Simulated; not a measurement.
# SmNi2Si2, PBE +U: a self-consistent calculation at fixed positions

Program: an electronic-structure code (development build), plane waves with its own PAW datasets. The cell is strained, with displaced atoms. It was generated, and needn't be a real material.

## Input

Lengths are in Å, energies in eV and positions fractional. Keys for the starting density, mixing and convergence are left out.

```yaml
crystal:
  lattice:
    - [0.00351, 3.849072, -0.07566]
    - [3.926687, 0.00351, 0.09662]
    - [1.849345, 2.016933, -4.732974]
  symmetry: { detect: false, time_reversal: true }
  atoms:
    - { symbol: Sm, position: [0.992899, 0.001653, 0.984899] }
    - { symbol: Ni, position: [0.759249, 0.240795, 0.481926] }
    - { symbol: Ni, position: [0.218633, 0.728189, 0.505169] }
    - { symbol: Si, position: [0.386509, 0.365435, 0.256434] }
    - { symbol: Si, position: [0.615063, 0.602551, 0.735406] }
kpoints:
  mp_grid: { grid: [5, 5, 4], shift: [0.5, 0.5, 0.5] }
magnetization:
  spin_polarized: false
scf:
  occupations: { method: cold, width: 0.1568 }
hamiltonian:
  pseudopotentials: { kind: paw }
  xc: pbe
  hubbard:
    projectors: all-electron-ortho-atomic
    sites:
      - { species: Ni, l: d, u_eff: 4.82 }
      - { species: Sm, l: f, u_eff: 3.47 }
basis:
  ecutwfc: 420
```

## Result

- Free energy: -21188.3472 eV per cell, -4237.6694 eV per atom (its zero depends on the PAW datasets)
- Energy extrapolated to zero smearing: -21188.3538 eV per cell
- Valence electrons: 60
- k-points at the start of the run: 50
- Spin: not polarised

Electrons near each atom are the smooth valence density's integral over a sphere (radii in Å: Sm 1.40, Ni 1.38, Si 1.40). The spheres may overlap, only waves up to 11 Å⁻¹ are summed, and the values aren't ionic charges.

| Atom | Electrons |
|---|---|
| Sm 1 | 13.87 |
| Ni 2 | 18.30 |
| Ni 3 | 18.30 |
| Si 4 | 3.93 |
| Si 5 | 3.93 |

Eigenvalues of the Hubbard occupation matrices (for one spin):

- Sm 1 4f: 0.01 0.01 0.01 0.01 0.83 0.95 0.97
- Ni 2 3d: 0.89 0.90 0.91 0.91 0.91
- Ni 3 3d: 0.89 0.89 0.91 0.91 0.91

Long-wave Fourier components of the smooth valence density, as its integral over the cell times exp(-iG·r), in electrons:

| h k l | d, Å | Re | Im |
|---|---|---|---|
| 0 0 1 | 4.737 | -20.1 | -0.15 |
| 0 1 0 | 3.689 | 6.64 | -0.49 |
| 1 0 1 | 3.614 | 6.49 | 1.21 |
| 0 1 1 | 3.563 | 7.07 | 0.45 |
| 1 0 0 | 3.517 | 11.3 | 0.73 |
| 1 1 1 | 2.751 | -16.1 | -4.18 |
| 1 -1 0 | 2.742 | -16.6 | 0.97 |
| 0 1 -1 | 2.521 | 10.8 | -0.53 |
| 1 0 2 | 2.489 | 7.29 | 1.60 |
| 1 -1 1 | 2.440 | 31.1 | 1.34 |
| 0 1 2 | 2.403 | 9.86 | 1.76 |
| 1 0 -1 | 2.396 | 2.47 | -0.51 |
| 1 1 0 | 2.386 | 30.1 | 4.19 |
| 1 1 2 | 2.372 | 29.4 | 7.32 |

This state isn't known to be the ground state.
